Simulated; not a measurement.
# Sr2Au2Tl2, r2SCAN: a self-consistent calculation at fixed positions

Program: an electronic-structure code (development build), plane waves with its own PAW datasets. The cell is a known structure type with other elements put in, at an estimated volume. It was generated, and needn't be a real material.

## Input

Lengths are in Å, energies in eV and positions fractional. Keys for the starting density, mixing and convergence are left out.

```yaml
crystal:
  lattice:
    - [2.366493, 4.098885, 0.0]
    - [-2.366493, 4.098885, 0.0]
    - [0.0, 0.0, 8.564781]
  atoms:
    - { symbol: Sr, position: [0.3333, 0.3334, 0.25] }
    - { symbol: Sr, position: [0.6666, 0.6667, 0.75] }
    - { symbol: Au, position: [0.0, 0.0, 0.0] }
    - { symbol: Au, position: [0.0, 0.0, 0.5] }
    - { symbol: Tl, position: [0.3333, 0.3334, 0.75] }
    - { symbol: Tl, position: [0.6666, 0.6667, 0.25] }
kpoints:
  mp_grid: { grid: [5, 5, 2], shift: [0.0, 0.0, 0.5] }
magnetization:
  spin_polarized: false
scf:
  occupations: { method: fermi_dirac }
  lower_state_search: "off"
hamiltonian:
  pseudopotentials: { kind: paw }
  xc: r2scan
basis:
  ecutwfc: 500
```

## Result

- Free energy: -56352.8015 eV per cell, -9392.1336 eV per atom (its zero depends on the PAW datasets)
- Energy extrapolated to zero smearing: -56352.7306 eV per cell
- Valence electrons: 84
- k-points at the start of the run: 9
- Spin: not polarised

Electrons near each atom are the smooth valence density's integral over a sphere (radii in Å: Sr 1.40, Au 1.40, Tl 1.40). The spheres may overlap, only waves up to 11 Å⁻¹ are summed, and the values aren't ionic charges.

| Atom | Electrons |
|---|---|
| Sr 1 | 8.22 |
| Sr 2 | 8.22 |
| Au 3 | 17.75 |
| Au 4 | 17.75 |
| Tl 5 | 11.46 |
| Tl 6 | 11.46 |

Long-wave Fourier components of the smooth valence density, as its integral over the cell times exp(-iG·r), in electrons:

| h k l | d, Å | Re | Im |
|---|---|---|---|
| 0 0 2 | 4.282 | -1.68 | 0.00 |
| 0 1 0 | 4.099 | 14.0 | 0.00 |
| 1 0 0 | 4.099 | 14.0 | 0.00 |
| 1 1 0 | 4.099 | 14.0 | 0.00 |
| 0 1 1 | 3.697 | 4.67 | 0.00 |
| 0 1 -1 | 3.697 | -4.67 | 0.00 |
| 1 0 1 | 3.697 | 4.67 | 0.00 |
| 1 0 -1 | 3.697 | -4.67 | 0.00 |
| 1 1 1 | 3.697 | -4.67 | 0.00 |
| 1 1 -1 | 3.697 | 4.67 | 0.00 |
| 0 1 2 | 2.961 | 34.5 | 0.00 |
| 0 1 -2 | 2.961 | 34.5 | 0.00 |
| 1 0 2 | 2.961 | 34.5 | 0.00 |
| 1 0 -2 | 2.961 | 34.5 | 0.00 |

This state isn't known to be the ground state.
